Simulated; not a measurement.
# MnNbF6, PBE: a self-consistent calculation at fixed positions

Program: an electronic-structure code (development build), plane waves with its own PAW datasets. The cell is strained, with displaced atoms. It was generated, and needn't be a real material.

## Input

Lengths are in Å, energies in eV and positions fractional. Keys for the starting density, mixing and convergence are left out.

```yaml
crystal:
  lattice:
    - [5.414724, 0.005447, -0.026248]
    - [-2.702644, 4.680561, -0.005126]
    - [-0.02654, -3.140969, 4.847227]
  atoms:
    - { symbol: Mn, position: [0.512298, 0.023811, 0.526605] }
    - { symbol: Nb, position: [0.987625, 0.98517, 0.988668] }
    - { symbol: F, position: [0.312727, 0.472919, 0.239521] }
    - { symbol: F, position: [0.75613, 0.115234, 0.25512] }
    - { symbol: F, position: [0.131604, 0.897525, 0.250605] }
    - { symbol: F, position: [0.654386, 0.525675, 0.749501] }
    - { symbol: F, position: [0.271806, 0.885123, 0.774119] }
    - { symbol: F, position: [0.846186, 0.05272, 0.742633] }
kpoints:
  mp_grid: { grid: [4, 5, 4], shift: [0.5, 0.0, 0.5] }
magnetization:
  spin_polarized: true
  magnetic_field: 2.89
scf:
  occupations: { method: fermi_dirac }
hamiltonian:
  pseudopotentials: { kind: paw }
  xc: pbe
basis:
  ecutwfc: 420
```

## Result

- Free energy: -13306.2850 eV per cell, -1663.2856 eV per atom (its zero depends on the PAW datasets)
- Energy extrapolated to zero smearing: -13306.2338 eV per cell
- Valence electrons: 70
- k-points at the start of the run: 40
- Spin: collinear
- Total spin moment of the cell: about 4.0 μB

Electrons near each atom are the smooth valence density's integral over a sphere (radii in Å: Mn 1.40, Nb 1.40, F 0.96). The spheres may overlap, only waves up to 11 Å⁻¹ are summed, and the values aren't ionic charges. The spin moments are the program's own, from other spheres that don't overlap.

| Atom | Electrons | Spin moment, μB |
|---|---|---|
| Mn 1 | 14.05 | 4.09 |
| Nb 2 | 11.88 | -0.39 |
| F 3 | 6.73 | 0.01 |
| F 4 | 6.71 | 0.02 |
| F 5 | 6.72 | 0.02 |
| F 6 | 6.78 | 0.02 |
| F 7 | 6.71 | 0.02 |
| F 8 | 6.79 | 0.01 |

Long-wave Fourier components of the smooth valence density, as the integral over the cell of the density times exp(-iG·r), in electrons:

| h k l | d, Å | Re | Im |
|---|---|---|---|
| 0 0 1 | 4.835 | -2.03 | 2.57 |
| 0 1 -1 | 4.467 | 1.32 | -0.08 |
| 1 -1 0 | 4.463 | -1.89 | 0.31 |
| 1 0 0 | 4.448 | -1.88 | 1.55 |
| 1 0 -1 | 3.961 | 27.5 | 2.25 |
| 1 -1 1 | 3.926 | 25.7 | -0.02 |
| 0 1 0 | 3.920 | 27.6 | 0.68 |
| 0 1 -2 | 2.878 | 10.7 | -1.52 |
| 1 -1 -1 | 2.873 | 10.2 | 0.15 |
| 1 0 1 | 2.852 | 8.57 | -5.48 |
| 2 -1 0 | 2.707 | 6.04 | 2.50 |
| 1 1 -1 | 2.707 | 2.09 | 0.08 |
| 1 -2 1 | 2.702 | -0.90 | 1.52 |
| 1 0 -2 | 2.481 | -5.50 | -2.79 |

This state isn't known to be the ground state.
